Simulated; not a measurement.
# HgAgF3, r2SCAN: a self-consistent calculation at fixed positions

Program: an electronic-structure code (development build), plane waves with its own PAW datasets. The cell is a known structure type with other elements put in, then strained and with its atoms displaced. It was generated, and needn't be a real material.

## Input

Lengths are in Å, energies in eV and positions fractional. Keys for the starting density, mixing and convergence are left out.

```yaml
crystal:
  lattice:
    - [4.054119, -0.06383, -0.073617]
    - [-0.06383, 4.129669, 0.010199]
    - [-0.073617, 0.010199, 4.185153]
  atoms:
    - { symbol: Hg, position: [0.465269, 0.484139, 0.515511] }
    - { symbol: Ag, position: [0.990141, 0.978693, 0.969386] }
    - { symbol: F, position: [0.484632, 0.457532, 0.994828] }
    - { symbol: F, position: [0.020718, 0.544729, 0.469317] }
    - { symbol: F, position: [0.487066, 0.956444, 0.517818] }
kpoints:
  mp_grid: { grid: [5, 4, 4], shift: [0.5, 0.0, 0.0] }
magnetization:
  spin_polarized: false
scf:
  occupations: { method: cold, width: 0.0485 }
  lower_state_search: "off"
hamiltonian:
  pseudopotentials: { kind: paw }
  xc: r2scan
basis:
  ecutwfc: 500
```

## Result

- Free energy: -23855.9638 eV per cell, -4771.1928 eV per atom (its zero depends on the PAW datasets)
- Energy extrapolated to zero smearing: -23855.9634 eV per cell
- Valence electrons: 60
- k-points at the start of the run: 42
- Spin: not polarised

Electrons near each atom are the smooth valence density's integral over a sphere (radii in Å: Hg 1.40, Ag 1.40, F 0.96). The spheres may overlap, only waves up to 11 Å⁻¹ are summed, and the values aren't ionic charges.

| Atom | Electrons |
|---|---|
| Hg 1 | 19.34 |
| Ag 2 | 17.68 |
| F 3 | 6.77 |
| F 4 | 6.85 |
| F 5 | 6.79 |

Long-wave Fourier components of the smooth valence density, as its integral over the cell times exp(-iG·r), in electrons:

| h k l | d, Å | Re | Im |
|---|---|---|---|
| 0 0 1 | 4.183 | -6.52 | 4.08 |
| 0 1 0 | 4.128 | -6.28 | 2.22 |
| 1 0 0 | 4.051 | -6.09 | -4.21 |
| 1 0 -1 | 2.963 | 19.0 | 4.60 |
| 0 1 1 | 2.944 | 19.0 | 1.12 |
| 1 -1 0 | 2.937 | 19.4 | -0.21 |
| 0 1 -1 | 2.932 | 19.0 | -4.10 |
| 1 0 1 | 2.860 | 18.5 | 3.32 |
| 1 1 0 | 2.847 | 18.5 | 8.31 |
| 1 -1 -1 | 2.437 | 14.6 | -6.51 |
| 1 1 -1 | 2.379 | 13.9 | -3.03 |
| 1 -1 1 | 2.372 | 13.9 | 0.62 |
| 1 1 1 | 2.330 | 13.3 | 3.64 |
| 0 0 2 | 2.091 | 28.9 | 2.66 |

This state isn't known to be the ground state.
